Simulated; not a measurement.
# S2Se4C6, PBE with spin-orbit coupling: a self-consistent calculation at fixed positions

Program: an electronic-structure code (development build), plane waves with its own PAW datasets. The cell is a known structure type with other elements put in, at an estimated volume. It was generated, and needn't be a real material.

## Input

Lengths are in Å, energies in eV and positions fractional. Keys for the starting density, mixing and convergence are left out.

```yaml
crystal:
  lattice:
    - [4.976731, 4.225918, 0.0]
    - [4.976731, -4.225918, 0.0]
    - [0.750945, 0.0, -5.57389]
  atoms:
    - { symbol: S, position: [0.23788, 0.23788, 0.38996] }
    - { symbol: S, position: [0.76212, 0.76212, 0.61004] }
    - { symbol: Se, position: [0.79381, 0.40925, 0.16995] }
    - { symbol: Se, position: [0.59075, 0.20619, 0.83005] }
    - { symbol: Se, position: [0.20619, 0.59075, 0.83005] }
    - { symbol: Se, position: [0.40925, 0.79381, 0.16995] }
    - { symbol: C, position: [0.1071, 0.1071, 0.1751] }
    - { symbol: C, position: [0.8929, 0.8929, 0.8249] }
    - { symbol: C, position: [0.89744, 0.2079, 0.0866] }
    - { symbol: C, position: [0.7921, 0.10256, 0.9134] }
    - { symbol: C, position: [0.10256, 0.7921, 0.9134] }
    - { symbol: C, position: [0.2079, 0.89744, 0.0866] }
kpoints:
  mp_grid: { grid: [3, 3, 3], shift: [0.0, 0.0, 0.5] }
magnetization:
  noncollinear: true
  spin_orbit: true
scf:
  occupations: { method: gaussian, width: 0.0531 }
hamiltonian:
  pseudopotentials: { kind: paw_fr }
  xc: pbe
basis:
  ecutwfc: 420
```

## Result

- Free energy: -25167.2815 eV per cell, -2097.2735 eV per atom (its zero depends on the PAW datasets)
- Energy extrapolated to zero smearing: -25167.2789 eV per cell
- Valence electrons: 100
- k-points at the start of the run: 10
- Spin: spinor wavefunctions, with every site's spin moment under 0.01 μB

Electrons near each atom are the smooth valence density's integral over a sphere (radii in Å: S 1.32, Se 1.40, C 1.06). The spheres may overlap, only waves up to 11 Å⁻¹ are summed, and the values aren't ionic charges.

| Atom | Electrons |
|---|---|
| S 1 | 5.17 |
| S 2 | 5.17 |
| Se 3 | 15.88 |
| Se 4 | 15.88 |
| Se 5 | 15.88 |
| Se 6 | 15.88 |
| C 7 | 4.07 |
| C 8 | 4.07 |
| C 9 | 5.05 |
| C 10 | 5.05 |
| C 11 | 5.05 |
| C 12 | 5.05 |

Long-wave Fourier components of the smooth valence density, as its integral over the cell times exp(-iG·r), in electrons:

| h k l | d, Å | Re | Im |
|---|---|---|---|
| 0 1 0 | 6.418 | -2.85 | 0.00 |
| 1 0 0 | 6.418 | -2.85 | 0.00 |
| 0 0 1 | 5.574 | 34.3 | 0.00 |
| 1 1 0 | 4.932 | 18.6 | 0.00 |
| 0 1 1 | 4.402 | -0.21 | 0.00 |
| 1 0 1 | 4.402 | -0.21 | 0.00 |
| 1 -1 0 | 4.226 | -29.4 | 0.00 |
| 0 1 -1 | 4.038 | -0.44 | 0.00 |
| 1 0 -1 | 4.038 | -0.44 | 0.00 |
| 1 1 1 | 3.966 | -30.0 | 0.00 |
| 1 1 -1 | 3.471 | 67.3 | 0.00 |
| 1 -1 1 | 3.368 | -22.3 | 0.00 |
| 1 -1 -1 | 3.368 | -22.3 | 0.00 |
| 0 2 0 | 3.209 | -17.1 | 0.00 |

This state isn't known to be the ground state.
